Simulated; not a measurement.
# Pd2YSn, PBE: a self-consistent calculation at fixed positions

Program: an electronic-structure code (development build), plane waves with its own PAW datasets. The cell is a known structure type with other elements put in, then strained and with its atoms displaced. It was generated, and needn't be a real material.

## Input

Lengths are in Å, energies in eV and positions fractional. Keys for the starting density, mixing and convergence are left out.

```yaml
crystal:
  lattice:
    - [-0.024926, 3.438736, 3.457547]
    - [3.379459, 0.029393, 3.403227]
    - [3.438531, 3.443487, -0.029678]
  atoms:
    - { symbol: Pd, position: [0.281555, 0.285025, 0.218381] }
    - { symbol: Pd, position: [0.73229, 0.747891, 0.789126] }
    - { symbol: "Y", position: [0.488602, 0.383543, 0.554991] }
    - { symbol: Sn, position: [0.036786, 0.965527, 0.010495] }
kpoints:
  mp_grid: { grid: [5, 5, 5], shift: [0.5, 0.0, 0.0] }
magnetization:
  spin_polarized: false
scf:
  occupations: { method: fermi_dirac }
  lower_state_search: "off"
hamiltonian:
  pseudopotentials: { kind: paw }
  xc: pbe
basis:
  ecutwfc: 420
```

## Result

- Free energy: -23821.0095 eV per cell, -5955.2524 eV per atom (its zero depends on the PAW datasets)
- Energy extrapolated to zero smearing: -23820.9788 eV per cell
- Valence electrons: 61
- k-points at the start of the run: 63
- Spin: not polarised

Electrons near each atom are the smooth valence density's integral over a sphere (radii in Å: Pd 1.40, Y 1.40, Sn 1.40). The spheres may overlap, only waves up to 11 Å⁻¹ are summed, and the values aren't ionic charges.

| Atom | Electrons |
|---|---|
| Pd 1 | 17.36 |
| Pd 2 | 17.35 |
| Y 3 | 9.10 |
| Sn 4 | 12.31 |

Long-wave Fourier components of the smooth valence density, as the integral over the cell of the density times exp(-iG·r), in electrons:

| h k l | d, Å | Re | Im |
|---|---|---|---|
| 0 0 1 | 3.998 | 9.67 | 1.56 |
| 1 0 0 | 3.990 | -1.47 | -2.60 |
| 1 1 1 | 3.952 | 5.14 | -4.10 |
| 0 1 0 | 3.907 | 1.43 | -2.12 |
| 1 1 0 | 3.444 | -11.3 | 7.95 |
| 1 0 1 | 3.426 | -11.1 | -2.60 |
| 0 1 1 | 3.421 | -10.8 | 6.92 |
| 1 0 -1 | 2.457 | 28.2 | 0.17 |
| 2 1 1 | 2.438 | 28.1 | -4.01 |
| 1 1 2 | 2.433 | 28.9 | -4.17 |
| 0 1 -1 | 2.420 | 26.0 | 3.78 |
| 1 -1 0 | 2.409 | 27.8 | -4.04 |
| 1 2 1 | 2.398 | 25.7 | -0.61 |
| 2 1 0 | 2.091 | 9.77 | -5.07 |

This state isn't known to be the ground state.
